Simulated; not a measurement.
# InNaO2, PBE: a self-consistent calculation at fixed positions

Program: an electronic-structure code (development build), plane waves with its own PAW datasets. The cell is a known structure type with other elements put in, then strained and with its atoms displaced. It was generated, and needn't be a real material.

## Input

Lengths are in Å, energies in eV and positions fractional. Keys for the starting density, mixing and convergence are left out.

```yaml
crystal:
  lattice:
    - [1.673278, 2.917074, 0.015791]
    - [-1.677357, 2.919429, 0.014133]
    - [0.00425, -1.915381, 5.815237]
  atoms:
    - { symbol: In, position: [0.024428, 0.03308, 0.01275] }
    - { symbol: Na, position: [0.48623, 0.50355, 0.482849] }
    - { symbol: O, position: [0.330546, 0.166641, 0.771302] }
    - { symbol: O, position: [0.704492, 0.782848, 0.209797] }
kpoints:
  mp_grid: { grid: [6, 6, 3], shift: [0.5, 0.0, 0.0] }
magnetization:
  spin_polarized: false
scf:
  occupations: { method: fermi_dirac }
  lower_state_search: "off"
hamiltonian:
  pseudopotentials: { kind: paw }
  xc: pbe
basis:
  ecutwfc: 420
```

## Result

- Free energy: -8220.1908 eV per cell, -2055.0477 eV per atom (its zero depends on the PAW datasets)
- Energy extrapolated to zero smearing: -8220.1907 eV per cell
- Valence electrons: 34
- k-points at the start of the run: 54
- Spin: not polarised

Electrons near each atom are the smooth valence density's integral over a sphere (radii in Å: In 1.40, Na 1.40, O 0.95). The spheres may overlap, only waves up to 11 Å⁻¹ are summed, and the values aren't ionic charges.

| Atom | Electrons |
|---|---|
| In 1 | 11.42 |
| Na 2 | 8.32 |
| O 3 | 5.54 |
| O 4 | 5.61 |

Long-wave Fourier components of the smooth valence density, as the integral over the cell of the density times exp(-iG·r), in electrons:

| h k l | d, Å | Re | Im |
|---|---|---|---|
| 0 0 1 | 5.825 | 4.96 | -1.53 |
| 0 0 2 | 2.913 | 5.49 | -0.73 |
| 1 1 -1 | 2.873 | -1.02 | -1.71 |
| 0 1 0 | 2.870 | 3.63 | -0.82 |
| 1 0 0 | 2.868 | -2.78 | -1.27 |
| 1 1 0 | 2.776 | 4.45 | -2.48 |
| 0 1 -1 | 2.755 | 6.13 | -2.43 |
| 1 0 -1 | 2.751 | 5.15 | 0.76 |
| 0 1 1 | 2.425 | 19.2 | 0.35 |
| 1 0 1 | 2.425 | 18.2 | -0.57 |
| 1 1 -2 | 2.415 | 19.0 | -2.61 |
| 1 1 1 | 2.251 | -2.13 | -3.57 |
| 0 1 -2 | 2.231 | -4.68 | 0.88 |
| 1 0 -2 | 2.227 | -0.06 | 0.76 |

This state isn't known to be the ground state.
